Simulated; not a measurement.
# NdNi5, PBE: a self-consistent calculation at fixed positions

Program: an electronic-structure code (development build), plane waves with its own PAW datasets. The cell matches entry 1537879 of the Crystallography Open Database, at 1.025 times its volume per atom.

## Input

Lengths are in Å, energies in eV and positions fractional. Keys for the starting density, mixing and convergence are left out.

```yaml
crystal:
  lattice:
    - [4.99768208, 0.0, 0.0]
    - [-2.49884104, 4.32811773, 0.0]
    - [0.0, 0.0, 4.00943986]
  atoms:
    - { symbol: Nd, position: [0.0, 0.0, 0.0], spin: 3.0 }
    - { symbol: Ni, position: [0.3333, 0.6667, 0.0], spin: 2.0 }
    - { symbol: Ni, position: [0.6666, 0.3333, 0.0], spin: 2.0 }
    - { symbol: Ni, position: [0.5, 0.0, 0.5], spin: 2.0 }
    - { symbol: Ni, position: [0.5, 0.5, 0.5], spin: 2.0 }
    - { symbol: Ni, position: [0.0, 0.5, 0.5], spin: 2.0 }
kpoints:
  mp_grid: { grid: [4, 4, 5], shift: [0.0, 0.0, 0.5] }
magnetization:
  spin_polarized: true
scf:
  occupations: { method: fermi_dirac }
hamiltonian:
  pseudopotentials: { kind: paw }
  xc: pbe
basis:
  ecutwfc: 420
```

## Result

- Free energy: -36531.2692 eV per cell, -6088.5449 eV per atom (its zero depends on the PAW datasets)
- Energy extrapolated to zero smearing: -36531.1226 eV per cell
- Valence electrons: 104
- k-points at the start of the run: 42 (the crystal's symmetry wasn't imposed)
- Spin: collinear
- Total spin moment of the cell: about 1.5 μB

Electrons near each atom are the smooth valence density's integral over a sphere (radii in Å: Nd 1.40, Ni 1.38). The spheres may overlap, only waves up to 11 Å⁻¹ are summed, and the values aren't ionic charges. The spin moments are the program's own, from other spheres that don't overlap.

| Atom | Electrons | Spin moment, μB |
|---|---|---|
| Nd 1 | 11.56 | 3.11 |
| Ni 2 | 17.80 | -0.37 |
| Ni 3 | 17.80 | -0.37 |
| Ni 4 | 17.84 | -0.42 |
| Ni 5 | 17.85 | -0.42 |
| Ni 6 | 17.85 | -0.42 |

Long-wave Fourier components of the smooth valence density, as its integral over the cell times exp(-iG·r), in electrons:

| h k l | d, Å | Re | Im |
|---|---|---|---|
| 1 0 0 | 4.328 | -21.8 | 0.00 |
| 1 -1 0 | 4.328 | -21.8 | 0.00 |
| 0 1 0 | 4.328 | -21.8 | 0.00 |
| 0 0 1 | 4.009 | -6.35 | 0.00 |
| 1 0 1 | 2.941 | 6.38 | 0.00 |
| 1 0 -1 | 2.941 | 6.39 | 0.00 |
| 1 -1 1 | 2.941 | 6.38 | 0.00 |
| 1 -1 -1 | 2.941 | 6.39 | 0.00 |
| 0 1 1 | 2.941 | 6.39 | 0.00 |
| 0 1 -1 | 2.941 | 6.39 | 0.00 |
| 2 -1 0 | 2.499 | 17.2 | 0.02 |
| 1 1 0 | 2.499 | 17.2 | 0.01 |
| 1 -2 0 | 2.499 | 17.2 | 0.01 |
| 2 0 0 | 2.164 | 26.0 | -0.01 |

This state isn't known to be the ground state. An open f shell has many self-consistent states, and a run often ends in a higher one.
